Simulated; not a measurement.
# CuF, LDA with spin-orbit coupling: a self-consistent calculation at fixed positions

Program: an electronic-structure code (development build), plane waves with its own PAW datasets. The cell matches entry 9008843 of the Crystallography Open Database, at 1.040 times its volume per atom.

## Input

Lengths are in Å, energies in eV and positions fractional. Keys for the starting density, mixing and convergence are left out.

```yaml
crystal:
  lattice:
    - [0.0, 2.155578, 2.155578]
    - [2.155578, 0.0, 2.155578]
    - [2.155578, 2.155578, 0.0]
  atoms:
    - { symbol: Cu, position: [0.0, 0.0, 0.0], spin: 1, spin_axis: [0.70711, 0.70711, 0.0] }
    - { symbol: F, position: [0.25, 0.25, 0.25] }
kpoints:
  mp_grid: { grid: [7, 7, 7], shift: [0.0, 0.0, 0.0] }
magnetization:
  noncollinear: true
  spin_orbit: true
scf:
  occupations: { method: fermi_dirac, width: 0.0211 }
hamiltonian:
  pseudopotentials: { kind: paw_fr }
  xc: lda
basis:
  ecutwfc: 420
```

## Result

- Free energy: -7347.9094 eV per cell, -3673.9547 eV per atom (its zero depends on the PAW datasets)
- Energy extrapolated to zero smearing: -7347.9084 eV per cell
- Valence electrons: 26
- k-points at the start of the run: 112
- Spin: spinor wavefunctions, with every site's spin moment under 0.01 μB

Electrons near each atom are the smooth valence density's integral over a sphere (radii in Å: Cu 1.40, F 0.96). The spheres may overlap, only waves up to 11 Å⁻¹ are summed, and the values aren't ionic charges.

| Atom | Electrons |
|---|---|
| Cu 1 | 19.66 |
| F 2 | 6.84 |

Long-wave Fourier components of the smooth valence density, as its integral over the cell times exp(-iG·r), in electrons:

| h k l | d, Å | Re | Im |
|---|---|---|---|
| 0 0 1 | 2.489 | 13.3 | -4.78 |
| 0 1 0 | 2.489 | 13.3 | -4.78 |
| 1 0 0 | 2.489 | 13.3 | -4.78 |
| 1 1 1 | 2.489 | 13.3 | 4.78 |
| 0 1 1 | 2.156 | 7.87 | 0.00 |
| 1 0 1 | 2.156 | 7.87 | 0.00 |
| 1 1 0 | 2.156 | 7.87 | 0.00 |
| 0 1 -1 | 1.524 | 11.6 | 0.00 |
| 1 0 -1 | 1.524 | 11.6 | 0.00 |
| 1 1 2 | 1.524 | 11.6 | 0.00 |
| 1 -1 0 | 1.524 | 11.6 | 0.00 |
| 1 2 1 | 1.524 | 11.6 | 0.00 |
| 2 1 1 | 1.524 | 11.6 | 0.00 |
| 0 1 2 | 1.300 | 7.16 | 2.02 |

This state isn't known to be the ground state.
